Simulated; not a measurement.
# Cr2Mn2F10, r2SCAN: a self-consistent calculation at fixed positions

Program: an electronic-structure code (development build), plane waves with its own PAW datasets. The cell is strained, with displaced atoms. It was generated, and needn't be a real material.

## Input

Lengths are in Å, energies in eV and positions fractional. Keys for the starting density, mixing and convergence are left out.

```yaml
crystal:
  lattice:
    - [4.411783, 3.133638, 0.008704]
    - [4.412496, -3.134641, -0.008095]
    - [3.161127, -0.018155, -6.613539]
  atoms:
    - { symbol: Cr, position: [0.004781, 0.990935, 0.008558] }
    - { symbol: Cr, position: [0.986395, 0.988596, 0.512252] }
    - { symbol: Mn, position: [0.483772, 0.513866, 0.736253] }
    - { symbol: Mn, position: [0.516135, 0.493899, 0.24583] }
    - { symbol: F, position: [0.895912, 0.086761, 0.764907] }
    - { symbol: F, position: [0.117623, 0.886922, 0.248156] }
    - { symbol: F, position: [0.733305, 0.309781, 0.0496] }
    - { symbol: F, position: [0.69932, 0.262967, 0.457093] }
    - { symbol: F, position: [0.257622, 0.668955, 0.973657] }
    - { symbol: F, position: [0.311507, 0.745162, 0.549145] }
    - { symbol: F, position: [0.313055, 0.219336, 0.883991] }
    - { symbol: F, position: [0.792001, 0.718773, 0.627566] }
    - { symbol: F, position: [0.688532, 0.799146, 0.099414] }
    - { symbol: F, position: [0.216154, 0.283196, 0.393858] }
kpoints:
  mp_grid: { grid: [4, 4, 3], shift: [0.0, 0.0, 0.5] }
magnetization:
  spin_polarized: false
scf:
  occupations: { method: methfessel_paxton, width: 0.1911 }
  lower_state_search: "off"
hamiltonian:
  pseudopotentials: { kind: paw }
  xc: r2scan
total_charge: 2
basis:
  ecutwfc: 500
```

## Result

- Free energy: -22678.9760 eV per cell, -1619.9269 eV per atom (its zero depends on the PAW datasets)
- Energy extrapolated to zero smearing: -22678.9731 eV per cell
- Valence electrons: 126
- k-points at the start of the run: 26
- Spin: not polarised

Electrons near each atom are the smooth valence density's integral over a sphere (radii in Å: Cr 1.40, Mn 1.40, F 0.96). The spheres may overlap, only waves up to 11 Å⁻¹ are summed, and the values aren't ionic charges.

| Atom | Electrons |
|---|---|
| Cr 1 | 13.70 |
| Cr 2 | 14.01 |
| Mn 3 | 14.47 |
| Mn 4 | 14.30 |
| F 5 | 6.71 |
| F 6 | 6.71 |
| F 7 | 6.71 |
| F 8 | 6.73 |
| F 9 | 6.70 |
| F 10 | 6.76 |
| F 11 | 6.65 |
| F 12 | 6.68 |
| F 13 | 6.65 |
| F 14 | 6.64 |

Long-wave Fourier components of the smooth valence density, as its integral over the cell times exp(-iG·r), in electrons:

| h k l | d, Å | Re | Im |
|---|---|---|---|
| 0 0 1 | 6.614 | 0.61 | 0.70 |
| 1 0 0 | 4.930 | 0.52 | 0.21 |
| 0 1 0 | 4.920 | 2.63 | 2.35 |
| 0 1 1 | 4.587 | -0.06 | 1.07 |
| 1 0 1 | 4.570 | -1.66 | 0.46 |
| 1 1 1 | 4.335 | -3.74 | -0.89 |
| 1 1 0 | 3.981 | 54.5 | 3.44 |
| 1 0 -1 | 3.533 | -1.17 | -0.84 |
| 0 1 -1 | 3.518 | 2.06 | -0.52 |
| 1 1 2 | 3.351 | -3.39 | -3.34 |
| 0 0 2 | 3.307 | 9.57 | -5.74 |
| 0 1 2 | 3.170 | 49.7 | -0.04 |
| 1 0 2 | 3.157 | 45.3 | 0.87 |
| 1 -1 0 | 3.134 | 41.0 | 0.23 |

This state isn't known to be the ground state.
